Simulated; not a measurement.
# WBr6, r2SCAN with spin-orbit coupling: a self-consistent calculation at fixed positions

Program: an electronic-structure code (development build), plane waves with its own PAW datasets. The cell is a known structure type with other elements put in, at an estimated volume. It was generated, and needn't be a real material.

## Input

Lengths are in Å, energies in eV and positions fractional. Keys for the starting density, mixing and convergence are left out.

```yaml
crystal:
  lattice:
    - [3.169339, 5.489454, 0.0]
    - [-3.169339, 5.489454, 0.0]
    - [-3.169339, 1.829815, 5.788938]
  atoms:
    - { symbol: W, position: [0.0, 0.0, 0.0] }
    - { symbol: Br, position: [0.375, 0.84, 0.24] }
    - { symbol: Br, position: [0.785, 0.135, 0.24] }
    - { symbol: Br, position: [0.08, 0.545, 0.24] }
    - { symbol: Br, position: [0.625, 0.16, 0.76] }
    - { symbol: Br, position: [0.215, 0.865, 0.76] }
    - { symbol: Br, position: [0.92, 0.455, 0.76] }
kpoints:
  mp_grid: { grid: [4, 4, 3], shift: [0.0, 0.0, 0.0] }
magnetization:
  noncollinear: true
  spin_orbit: true
scf:
  occupations: { method: fermi_dirac }
hamiltonian:
  pseudopotentials: { kind: paw_fr }
  xc: r2scan
basis:
  ecutwfc: 500
```

## Result

- Free energy: -27112.4629 eV per cell, -3873.2090 eV per atom (its zero depends on the PAW datasets)
- Energy extrapolated to zero smearing: -27112.4614 eV per cell
- Valence electrons: 56
- k-points at the start of the run: 26
- Spin: spinor wavefunctions, with every site's spin moment under 0.01 μB

Electrons near each atom are the smooth valence density's integral over a sphere (radii in Å: W 1.40, Br 1.40). The spheres may overlap, only waves up to 11 Å⁻¹ are summed, and the values aren't ionic charges.

| Atom | Electrons |
|---|---|
| W 1 | 12.89 |
| Br 2 | 6.23 |
| Br 3 | 6.23 |
| Br 4 | 6.23 |
| Br 5 | 6.23 |
| Br 6 | 6.23 |
| Br 7 | 6.23 |

Long-wave Fourier components of the smooth valence density, as its integral over the cell times exp(-iG·r), in electrons:

| h k l | d, Å | Re | Im |
|---|---|---|---|
| 0 0 1 | 5.789 | 13.5 | 0.00 |
| 1 1 0 | 5.234 | 14.9 | 0.00 |
| 0 1 1 | 5.234 | 14.9 | 0.00 |
| 1 0 0 | 5.234 | 14.9 | 0.00 |
| 1 0 -1 | 4.640 | 12.5 | 0.00 |
| 1 1 1 | 4.640 | 12.5 | 0.00 |
| 0 1 0 | 4.640 | 12.5 | 0.00 |
| 1 1 -1 | 3.405 | 6.77 | 0.00 |
| 0 1 2 | 3.405 | 6.77 | 0.00 |
| 1 0 1 | 3.405 | 6.77 | 0.00 |
| 1 2 1 | 3.169 | -1.13 | 0.00 |
| 2 1 0 | 3.169 | -1.13 | 0.00 |
| 1 -1 -1 | 3.169 | -1.13 | 0.00 |
| 1 0 -2 | 2.935 | 4.97 | 0.00 |

This state isn't known to be the ground state.
